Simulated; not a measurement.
# BaMnO3, a composed functional: a self-consistent calculation at fixed positions

Program: an electronic-structure code (development build), plane waves with its own PAW datasets. The cell is a known structure type with other elements put in, at an estimated volume. It was generated, and needn't be a real material.

## Input

Lengths are in Å, energies in eV and positions fractional. Keys for the starting density, mixing and convergence are left out.

```yaml
crystal:
  lattice:
    - [3.98651357, 0.0, 0.0]
    - [0.01029492, 3.98650356, 0.0]
    - [0.01029492, 0.0102749, 3.98648354]
  atoms:
    - { symbol: Ba, position: [0.0, 0.0, 0.0] }
    - { symbol: Mn, position: [0.486, 0.486, 0.486], spin: 4.5 }
    - { symbol: O, position: [0.5084, 0.5084, 0.0185] }
    - { symbol: O, position: [0.0185, 0.5084, 0.5084] }
    - { symbol: O, position: [0.5084, 0.0185, 0.5084] }
kpoints:
  mp_grid: { grid: [5, 5, 5], shift: [0, 0, 0] }
magnetization:
  spin_polarized: true
scf:
  occupations: { method: cold, width: 0.2395 }
hamiltonian:
  pseudopotentials: { kind: paw }
  xc:
    exchange: pbe
    correlation: pbe
    exx: { coeff: 0.303, omega: 0.217 }
basis:
  ecutwfc: 420
```

## Result

- Free energy: -11557.7759 eV per cell, -2311.5552 eV per atom (its zero depends on the PAW datasets)
- Energy extrapolated to zero smearing: -11557.7759 eV per cell
- Valence electrons: 43
- k-points at the start of the run: 19
- Spin: collinear
- Total spin moment of the cell: about 3.0 μB

Electrons near each atom are the smooth valence density's integral over a sphere (radii in Å: Ba 1.40, Mn 1.40, O 0.95). The spheres may overlap, only waves up to 11 Å⁻¹ are summed, and the values aren't ionic charges. The spin moments are the program's own, from other spheres that don't overlap.

| Atom | Electrons | Spin moment, μB |
|---|---|---|
| Ba 1 | 7.42 | 0.00 |
| Mn 2 | 15.10 | 2.81 |
| O 3 | 5.70 | -0.07 |
| O 4 | 5.70 | -0.07 |
| O 5 | 5.70 | -0.07 |

Long-wave Fourier components of the smooth valence density, as the integral over the cell of the density times exp(-iG·r), in electrons:

| h k l | d, Å | Re | Im |
|---|---|---|---|
| 0 0 1 | 3.986 | -11.5 | -1.10 |
| 0 1 0 | 3.986 | -11.5 | -1.10 |
| 1 0 0 | 3.986 | -11.5 | -1.10 |
| 0 1 1 | 2.822 | 8.37 | 2.78 |
| 1 0 1 | 2.822 | 8.37 | 2.78 |
| 1 1 0 | 2.822 | 8.37 | 2.78 |
| 0 1 -1 | 2.815 | 8.39 | 0.00 |
| 1 0 -1 | 2.815 | 8.39 | 0.00 |
| 1 -1 0 | 2.815 | 8.39 | 0.00 |
| 1 1 1 | 2.308 | 4.20 | -4.68 |
| 1 1 -1 | 2.300 | 4.16 | -1.57 |
| 1 -1 1 | 2.300 | 4.16 | -1.57 |
| 1 -1 -1 | 2.300 | 4.16 | 1.57 |
| 0 0 2 | 1.993 | 17.1 | -0.05 |

This state isn't known to be the ground state.
